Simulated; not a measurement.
# InSiTe3, a composed functional: a self-consistent calculation at fixed positions

Program: an electronic-structure code (development build), plane waves with its own PAW datasets. The cell matches entry 1540884 of the Crystallography Open Database, at 1.049 times its volume per atom.

## Input

Lengths are in Å, energies in eV and positions fractional. Keys for the starting density, mixing and convergence are left out.

```yaml
crystal:
  lattice:
    - [7.15489357, 0.0, 0.0]
    - [-3.57744678, 6.1963181, 0.0]
    - [0.0, 0.0, 7.21484709]
  atoms:
    - { symbol: In, position: [0.3333, 0.6667, 0.4999] }
    - { symbol: Si, position: [0.0, 0.0, 0.3382] }
    - { symbol: Te, position: [0.0, 0.6601, 0.23403] }
    - { symbol: Te, position: [0.3399, 0.3399, 0.23403] }
    - { symbol: Te, position: [0.6601, 0.0, 0.23403] }
kpoints:
  mp_grid: { grid: [3, 3, 3], shift: [0.0, 0.0, 0.0] }
magnetization:
  spin_polarized: false
scf:
  occupations: { method: tetrahedron }
  lower_state_search: "off"
hamiltonian:
  pseudopotentials: { kind: paw }
  xc: { exchange: pbe, correlation: pbe }
basis:
  ecutwfc: 420
```

## Result

- Free energy: -27172.0335 eV per cell, -5434.4067 eV per atom (its zero depends on the PAW datasets)
- Valence electrons: 65
- k-points at the start of the run: 14
- Spin: not polarised

Electrons near each atom are the smooth valence density's integral over a sphere (radii in Å: In 1.40, Si 1.40, Te 1.40). The spheres may overlap, only waves up to 11 Å⁻¹ are summed, and the values aren't ionic charges.

| Atom | Electrons |
|---|---|
| In 1 | 11.30 |
| Si 2 | 3.13 |
| Te 3 | 14.02 |
| Te 4 | 14.02 |
| Te 5 | 14.02 |

Long-wave Fourier components of the smooth valence density, as the integral over the cell of the density times exp(-iG·r), in electrons:

| h k l | d, Å | Re | Im |
|---|---|---|---|
| 0 0 1 | 7.215 | -8.85 | -45.6 |
| 1 0 0 | 6.196 | -3.68 | -9.59 |
| 1 -1 0 | 6.196 | -3.69 | 9.58 |
| 0 1 0 | 6.196 | -3.68 | 9.58 |
| 1 0 1 | 4.701 | 3.82 | 7.59 |
| 1 0 -1 | 4.701 | 3.83 | 9.73 |
| 1 -1 1 | 4.701 | 3.83 | -9.72 |
| 1 -1 -1 | 4.701 | 3.83 | -7.58 |
| 0 1 1 | 4.701 | 3.83 | -9.73 |
| 0 1 -1 | 4.701 | 3.82 | -7.59 |
| 0 0 2 | 3.607 | -23.9 | -4.89 |
| 2 -1 0 | 3.577 | -5.91 | -27.9 |
| 1 1 0 | 3.577 | -5.91 | 27.9 |
| 1 -2 0 | 3.577 | -5.91 | 27.9 |

This state isn't known to be the ground state.
